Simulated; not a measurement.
# O6NiSr2Mo, HSE06: a self-consistent calculation at fixed positions

Program: an electronic-structure code (development build), plane waves with its own PAW datasets. The cell is strained, with displaced atoms. It was generated, and needn't be a real material.

## Input

Lengths are in Å, energies in eV and positions fractional. Keys for the starting density, mixing and convergence are left out.

```yaml
crystal:
  lattice:
    - [-0.009459, 3.911246, 3.924586]
    - [3.921682, 0.004865, 3.910262]
    - [3.924715, 3.899955, 0.001832]
  atoms:
    - { symbol: O, position: [0.736877, 0.241723, 0.245337] }
    - { symbol: O, position: [0.216184, 0.745049, 0.255359] }
    - { symbol: O, position: [0.299261, 0.741446, 0.762174] }
    - { symbol: O, position: [0.76457, 0.270081, 0.722158] }
    - { symbol: O, position: [0.242266, 0.28254, 0.738] }
    - { symbol: O, position: [0.720496, 0.791067, 0.220868] }
    - { symbol: Ni, position: [0.521688, 0.468264, 0.481156] }
    - { symbol: Sr, position: [0.220235, 0.251078, 0.252171] }
    - { symbol: Sr, position: [0.754001, 0.744374, 0.747098] }
    - { symbol: Mo, position: [0.004142, 0.073793, 0.994892] }
kpoints:
  mp_grid: { grid: [2, 2, 2], shift: [0, 0, 0] }
magnetization:
  spin_polarized: false
scf:
  occupations: { method: gaussian, width: 0.1005 }
hamiltonian:
  pseudopotentials: { kind: paw }
  xc: hse06
basis:
  ecutwfc: 420
```

## Result

The hybrid ran on the mesh above. Its free energy and density were then corrected to a 4×4×4 mesh, by adding the change that a PBE run showed between the two meshes.

- Free energy: -21295.2965 eV per cell, -2129.5296 eV per atom (its zero depends on the PAW datasets)
- Valence electrons: 88
- k-points at the start of the run: 8
- Spin: not polarised

Electrons near each atom are the smooth valence density's integral over a sphere (radii in Å: O 0.95, Ni 1.38, Sr 1.40, Mo 1.40). The spheres may overlap, only waves up to 11 Å⁻¹ are summed, and the values aren't ionic charges.

| Atom | Electrons |
|---|---|
| O 1 | 5.98 |
| O 2 | 5.73 |
| O 3 | 5.63 |
| O 4 | 5.73 |
| O 5 | 5.89 |
| O 6 | 5.64 |
| Ni 7 | 18.43 |
| Sr 8 | 8.05 |
| Sr 9 | 8.07 |
| Mo 10 | 14.07 |

Long-wave Fourier components of the smooth valence density, as its integral over the cell times exp(-iG·r), in electrons:

| h k l | d, Å | Re | Im |
|---|---|---|---|
| 1 0 0 | 4.535 | -5.00 | 2.20 |
| 1 1 1 | 4.521 | -4.11 | -7.10 |
| 0 0 1 | 4.518 | -5.42 | -1.45 |
| 0 1 0 | 4.513 | -6.97 | -7.27 |
| 0 1 1 | 3.928 | 20.8 | -0.56 |
| 1 1 0 | 3.917 | 21.0 | -3.97 |
| 1 0 1 | 3.903 | 21.7 | -1.45 |
| 1 0 -1 | 2.778 | 19.1 | -2.26 |
| 1 -1 0 | 2.771 | 17.9 | 2.64 |
| 2 1 1 | 2.770 | 18.2 | -5.04 |
| 1 2 1 | 2.769 | 16.2 | 2.69 |
| 1 1 2 | 2.766 | 18.6 | 2.63 |
| 0 1 -1 | 2.759 | 19.4 | 2.54 |
| 1 -1 -1 | 2.371 | -4.26 | 7.26 |

This state isn't known to be the ground state.
